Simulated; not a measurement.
# Ga8Au, a composed functional: a self-consistent calculation at fixed positions

Program: an electronic-structure code (development build), plane waves with its own PAW datasets. The system is an isolated atom, molecule or cluster in a periodic box.

## Input

Lengths are in Å, energies in eV and positions fractional. Keys for the starting density, mixing and convergence are left out.

```yaml
crystal:
  lattice:
    - [13.322463, 0.0, 0.0]
    - [0.0, 13.322463, 0.0]
    - [0.0, 0.0, 13.322463]
  atoms:
    - { symbol: Ga, position: [0.384825913, 0.384825913, 0.384825913] }
    - { symbol: Ga, position: [0.615174087, 0.615174087, 0.384825913] }
    - { symbol: Ga, position: [0.615174087, 0.384825913, 0.615174087] }
    - { symbol: Ga, position: [0.615174087, 0.384825913, 0.384825913] }
    - { symbol: Ga, position: [0.384825913, 0.615174087, 0.615174087] }
    - { symbol: Ga, position: [0.384825913, 0.615174087, 0.384825913] }
    - { symbol: Ga, position: [0.384825913, 0.384825913, 0.615174087] }
    - { symbol: Au, position: [0.5, 0.5, 0.5] }
    - { symbol: Ga, position: [0.615174087, 0.615174087, 0.615174087] }
kpoints:
  mp_grid: { grid: [1, 1, 1], shift: [0.0, 0.0, 0.0] }
magnetization:
  spin_polarized: false
scf:
  occupations: { method: fermi_dirac }
  lower_state_search: "off"
hamiltonian:
  pseudopotentials: { kind: paw }
  xc: { exchange: { b88: 0.25, slater: 0.75 }, correlation: lyp }
total_charge: 1
basis:
  ecutwfc: 420
```

## Result

- Free energy: -42469.6317 eV per cell, -4718.8480 eV per atom (its zero depends on the PAW datasets)
- Energy extrapolated to zero smearing: -42469.3759 eV per cell
- Valence electrons: 122
- k-points at the start of the run: 1
- Spin: not polarised

Electrons near each atom are the smooth valence density's integral over a sphere (radii in Å: Ga 1.40, Au 1.40). The spheres may overlap, only waves up to 11 Å⁻¹ are summed, and the values aren't ionic charges.

| Atom | Electrons |
|---|---|
| Ga 1 | 11.64 |
| Ga 2 | 11.64 |
| Ga 3 | 11.64 |
| Ga 4 | 11.64 |
| Ga 5 | 11.64 |
| Ga 6 | 11.64 |
| Ga 7 | 11.64 |
| Au 8 | 18.13 |
| Ga 9 | 11.64 |

Long-wave Fourier components of the smooth valence density, as its integral over the cell times exp(-iG·r), in electrons:

| h k l | d, Å | Re | Im |
|---|---|---|---|
| 0 0 1 | 13.322 | -93.9 | 0.00 |
| 0 1 0 | 13.322 | -93.9 | 0.00 |
| 1 0 0 | 13.322 | -93.9 | 0.00 |
| 0 1 1 | 9.420 | 73.3 | 0.00 |
| 0 1 -1 | 9.420 | 73.3 | 0.00 |
| 1 0 1 | 9.420 | 73.3 | 0.00 |
| 1 0 -1 | 9.420 | 73.3 | 0.00 |
| 1 1 0 | 9.420 | 73.3 | 0.00 |
| 1 -1 0 | 9.420 | 73.3 | 0.00 |
| 1 1 1 | 7.692 | -58.1 | 0.00 |
| 1 1 -1 | 7.692 | -58.1 | 0.00 |
| 1 -1 1 | 7.692 | -58.1 | 0.00 |
| 1 -1 -1 | 7.692 | -58.1 | 0.00 |
| 0 0 2 | 6.661 | 29.0 | 0.00 |

This state isn't known to be the ground state.
